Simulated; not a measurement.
# F4Cs2Ag, PBE: a self-consistent calculation at fixed positions

Program: an electronic-structure code (development build), plane waves with its own PAW datasets. The cell matches entry 1509284 of the Crystallography Open Database, at 1.003 times its volume per atom.

## Input

Lengths are in Å, energies in eV and positions fractional. Keys for the starting density, mixing and convergence are left out.

```yaml
crystal:
  lattice:
    - [0.0, 4.585554, 0.0]
    - [4.585554, 0.0, 0.0]
    - [2.292777, 2.292777, -7.103054]
  atoms:
    - { symbol: F, position: [0.15, 0.15, 0.7] }
    - { symbol: F, position: [0.85, 0.85, 0.3] }
    - { symbol: Cs, position: [0.36, 0.36, 0.28] }
    - { symbol: Cs, position: [0.64, 0.64, 0.72] }
    - { symbol: F, position: [0.5, 0.0, 0.0] }
    - { symbol: F, position: [0.0, 0.5, 0.0] }
    - { symbol: Ag, position: [0.0, 0.0, 0.0] }
kpoints:
  mp_grid: { grid: [4, 4, 3], shift: [0.5, 0.5, 0.0] }
magnetization:
  spin_polarized: false
scf:
  occupations: { method: fermi_dirac }
  lower_state_search: "off"
hamiltonian:
  pseudopotentials: { kind: paw }
  xc: pbe
basis:
  ecutwfc: 420
```

## Result

- Free energy: -22169.0402 eV per cell, -3167.0057 eV per atom (its zero depends on the PAW datasets)
- Energy extrapolated to zero smearing: -22168.9727 eV per cell
- Valence electrons: 65
- k-points at the start of the run: 16
- Spin: not polarised

Electrons near each atom are the smooth valence density's integral over a sphere (radii in Å: F 0.96, Cs 1.40, Ag 1.40). The spheres may overlap, only waves up to 11 Å⁻¹ are summed, and the values aren't ionic charges.

| Atom | Electrons |
|---|---|
| F 1 | 6.65 |
| F 2 | 6.65 |
| Cs 3 | 6.70 |
| Cs 4 | 6.70 |
| F 5 | 6.65 |
| F 6 | 6.65 |
| Ag 7 | 17.90 |

Long-wave Fourier components of the smooth valence density, as its integral over the cell times exp(-iG·r), in electrons:

| h k l | d, Å | Re | Im |
|---|---|---|---|
| 0 0 1 | 7.103 | 24.1 | 0.00 |
| 0 1 0 | 4.364 | 16.2 | 0.00 |
| 0 1 1 | 4.364 | 16.2 | 0.00 |
| 1 0 0 | 4.364 | 16.2 | 0.00 |
| 1 0 1 | 4.364 | 16.2 | 0.00 |
| 0 0 2 | 3.551 | 8.61 | 0.00 |
| 0 1 2 | 3.294 | 8.57 | 0.00 |
| 0 1 -1 | 3.294 | 8.57 | 0.00 |
| 1 0 2 | 3.294 | 8.57 | 0.00 |
| 1 0 -1 | 3.294 | 8.57 | 0.00 |
| 1 1 1 | 3.243 | 20.2 | 0.00 |
| 1 -1 0 | 3.243 | 20.2 | 0.00 |
| 1 1 0 | 2.950 | -3.06 | 0.00 |
| 1 1 2 | 2.950 | -3.06 | 0.00 |

This state isn't known to be the ground state.
